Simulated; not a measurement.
# Mg3NF3, r2SCAN: a self-consistent calculation at fixed positions

Program: an electronic-structure code (development build), plane waves with its own PAW datasets. The cell is strained, with displaced atoms. It was generated, and needn't be a real material.

## Input

Lengths are in Å, energies in eV and positions fractional. Keys for the starting density, mixing and convergence are left out.

```yaml
crystal:
  lattice:
    - [4.346511, -0.104235, 0.031654]
    - [-0.104235, 4.111404, -0.112427]
    - [0.031654, -0.112427, 4.290622]
  atoms:
    - { symbol: Mg, position: [0.025068, 0.472643, 0.503609] }
    - { symbol: Mg, position: [0.477201, 0.018441, 0.485998] }
    - { symbol: Mg, position: [0.506117, 0.492874, 0.985563] }
    - { symbol: "N", position: [0.454031, 0.506828, 0.55772] }
    - { symbol: F, position: [0.497496, 0.99105, 0.027358] }
    - { symbol: F, position: [0.988795, 0.515427, 0.979612] }
    - { symbol: F, position: [0.986749, 0.004843, 0.467101] }
kpoints:
  mp_grid: { grid: [4, 5, 4], shift: [0.5, 0.0, 0.0] }
magnetization:
  spin_polarized: false
scf:
  occupations: { method: fermi_dirac }
  lower_state_search: "off"
hamiltonian:
  pseudopotentials: { kind: paw }
  xc: r2scan
basis:
  ecutwfc: 500
```

## Result

- Free energy: -8602.9877 eV per cell, -1228.9982 eV per atom (its zero depends on the PAW datasets)
- Energy extrapolated to zero smearing: -8602.9877 eV per cell
- Valence electrons: 56
- k-points at the start of the run: 40
- Spin: not polarised

Electrons near each atom are the smooth valence density's integral over a sphere (radii in Å: Mg 1.40, N 1.02, F 0.96). The spheres may overlap, only waves up to 11 Å⁻¹ are summed, and the values aren't ionic charges.

| Atom | Electrons |
|---|---|
| Mg 1 | 9.80 |
| Mg 2 | 9.62 |
| Mg 3 | 9.74 |
| N 4 | 5.08 |
| F 5 | 6.80 |
| F 6 | 6.77 |
| F 7 | 6.79 |

Long-wave Fourier components of the smooth valence density, as its integral over the cell times exp(-iG·r), in electrons:

| h k l | d, Å | Re | Im |
|---|---|---|---|
| 1 0 0 | 4.342 | -6.22 | -2.56 |
| 0 0 1 | 4.286 | -6.04 | 0.27 |
| 0 1 0 | 4.103 | -6.13 | -1.69 |
| 1 0 1 | 3.070 | -8.79 | 2.70 |
| 1 -1 0 | 3.058 | -8.45 | 1.04 |
| 0 1 -1 | 3.046 | -8.91 | 8.23 |
| 1 0 -1 | 3.031 | -9.40 | 3.88 |
| 1 1 0 | 2.912 | -8.90 | 0.69 |
| 0 1 1 | 2.888 | -9.02 | -2.87 |
| 1 -1 1 | 2.548 | 1.44 | -1.87 |
| 1 1 -1 | 2.442 | 2.69 | -2.08 |
| 1 -1 -1 | 2.434 | 2.20 | -4.25 |
| 1 1 1 | 2.377 | 2.27 | 0.41 |
| 2 0 0 | 2.171 | 32.7 | 2.23 |

This state isn't known to be the ground state.
